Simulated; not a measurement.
# Se2Pt, r2SCAN: a self-consistent calculation at fixed positions

Program: an electronic-structure code (development build), plane waves with its own PAW datasets. The cell is a known structure type with other elements put in, then strained and with its atoms displaced. It was generated, and needn't be a real material.

## Input

Lengths are in Å, energies in eV and positions fractional. Keys for the starting density, mixing and convergence are left out.

```yaml
crystal:
  lattice:
    - [1.883244, 3.268711, 0.002817]
    - [-1.892612, 3.27412, -0.00042]
    - [0.004198, 0.001795, 4.892947]
  atoms:
    - { symbol: Se, position: [0.337143, 0.349847, 0.255311] }
    - { symbol: Se, position: [0.664175, 0.65613, 0.750744] }
    - { symbol: Pt, position: [0.008174, 0.964056, 0.005532] }
kpoints:
  mp_grid: { grid: [6, 6, 4], shift: [0.5, 0.5, 0.0] }
magnetization:
  spin_polarized: false
scf:
  occupations: { method: fermi_dirac }
  lower_state_search: "off"
hamiltonian:
  pseudopotentials: { kind: paw }
  xc: r2scan
basis:
  ecutwfc: 500
```

## Result

- Free energy: -23494.1571 eV per cell, -7831.3857 eV per atom (its zero depends on the PAW datasets)
- Energy extrapolated to zero smearing: -23494.1479 eV per cell
- Valence electrons: 50
- k-points at the start of the run: 72
- Spin: not polarised

Electrons near each atom are the smooth valence density's integral over a sphere (radii in Å: Se 1.40, Pt 1.40). The spheres may overlap, only waves up to 11 Å⁻¹ are summed, and the values aren't ionic charges.

| Atom | Electrons |
|---|---|
| Se 1 | 15.19 |
| Se 2 | 15.15 |
| Pt 3 | 17.22 |

Long-wave Fourier components of the smooth valence density, as its integral over the cell times exp(-iG·r), in electrons:

| h k l | d, Å | Re | Im |
|---|---|---|---|
| 0 0 1 | 4.893 | 14.2 | -0.50 |
| 0 1 0 | 3.274 | -1.68 | 2.85 |
| 1 1 0 | 3.271 | 2.19 | 2.23 |
| 1 0 0 | 3.266 | -0.16 | -0.55 |
| 0 1 -1 | 2.723 | 26.3 | 2.56 |
| 1 1 1 | 2.720 | 28.3 | 0.61 |
| 0 1 1 | 2.720 | -6.85 | 2.51 |
| 1 0 1 | 2.719 | -7.44 | -0.45 |
| 1 1 -1 | 2.719 | -8.83 | 2.12 |
| 1 0 -1 | 2.714 | 27.3 | 0.10 |
| 0 0 2 | 2.446 | -9.99 | 0.11 |
| 0 1 -2 | 1.961 | 14.1 | 2.00 |
| 1 1 2 | 1.960 | 11.8 | 0.33 |
| 1 0 2 | 1.960 | 14.3 | -1.09 |

This state isn't known to be the ground state.
